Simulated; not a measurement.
# Al8Pd6, r2SCAN: a self-consistent calculation at fixed positions

Program: an electronic-structure code (development build), plane waves with its own PAW datasets. The cell is a known structure type with other elements put in, then strained and with its atoms displaced. It was generated, and needn't be a real material.

## Input

Lengths are in Å, energies in eV and positions fractional. Keys for the starting density, mixing and convergence are left out.

```yaml
crystal:
  lattice:
    - [-3.6922, 3.695881, 3.878661]
    - [3.58242, -3.491789, 3.564788]
    - [3.831066, 3.630655, -3.674568]
  atoms:
    - { symbol: Al, position: [0.166984, 0.157697, 0.167272] }
    - { symbol: Al, position: [0.835637, 0.495962, 0.001329] }
    - { symbol: Al, position: [0.500314, 0.995835, 0.340365] }
    - { symbol: Al, position: [0.995088, 0.8297, 0.496107] }
    - { symbol: Al, position: [0.334372, 0.503646, 0.001583] }
    - { symbol: Al, position: [0.665915, 0.67099, 0.666112] }
    - { symbol: Al, position: [0.993136, 0.329689, 0.494745] }
    - { symbol: Al, position: [0.510881, 0.005161, 0.83625] }
    - { symbol: Pd, position: [0.246483, 0.620411, 0.375406] }
    - { symbol: Pd, position: [0.374404, 0.253091, 0.627332] }
    - { symbol: Pd, position: [0.750995, 0.868488, 0.121324] }
    - { symbol: Pd, position: [0.123391, 0.743172, 0.8713] }
    - { symbol: Pd, position: [0.627182, 0.374478, 0.24828] }
    - { symbol: Pd, position: [0.874218, 0.117847, 0.742643] }
kpoints:
  mp_grid: { grid: [4, 4, 4], shift: [0.5, 0.5, 0.5] }
magnetization:
  spin_polarized: false
scf:
  occupations: { method: fermi_dirac, width: 0.0868 }
  lower_state_search: "off"
hamiltonian:
  pseudopotentials: { kind: paw }
  xc: r2scan
basis:
  ecutwfc: 500
```

## Result

- Free energy: -46245.2941 eV per cell, -3303.2353 eV per atom (its zero depends on the PAW datasets)
- Energy extrapolated to zero smearing: -46245.2285 eV per cell
- Valence electrons: 132
- k-points at the start of the run: 32
- Spin: not polarised

Electrons near each atom are the smooth valence density's integral over a sphere (radii in Å: Al 1.40, Pd 1.40). The spheres may overlap, only waves up to 11 Å⁻¹ are summed, and the values aren't ionic charges.

| Atom | Electrons |
|---|---|
| Al 1 | 2.39 |
| Al 2 | 2.44 |
| Al 3 | 2.40 |
| Al 4 | 2.46 |
| Al 5 | 2.44 |
| Al 6 | 2.44 |
| Al 7 | 2.46 |
| Al 8 | 2.43 |
| Pd 9 | 17.68 |
| Pd 10 | 17.66 |
| Pd 11 | 17.70 |
| Pd 12 | 17.67 |
| Pd 13 | 17.68 |
| Pd 14 | 17.71 |

Long-wave Fourier components of the smooth valence density, as its integral over the cell times exp(-iG·r), in electrons:

| h k l | d, Å | Re | Im |
|---|---|---|---|
| 1 0 0 | 5.366 | 0.70 | 0.53 |
| 1 0 -1 | 5.330 | -1.01 | 0.47 |
| 0 0 1 | 5.309 | -0.48 | 0.56 |
| 0 1 0 | 5.167 | -1.09 | 0.64 |
| 1 -1 0 | 5.106 | 0.71 | 0.26 |
| 0 1 -1 | 5.073 | -0.17 | 0.13 |
| 1 1 -1 | 3.716 | 0.60 | -0.38 |
| 1 -1 -1 | 3.703 | 0.93 | -1.32 |
| 1 -1 1 | 3.657 | -0.36 | -0.47 |
| 2 0 -1 | 3.095 | 22.3 | -32.9 |
| 1 0 1 | 3.083 | 21.4 | 32.4 |
| 1 1 0 | 3.071 | 21.1 | 33.9 |
| 1 0 -2 | 3.062 | -23.1 | -31.2 |
| 0 1 1 | 3.057 | 20.9 | 33.4 |

This state isn't known to be the ground state.
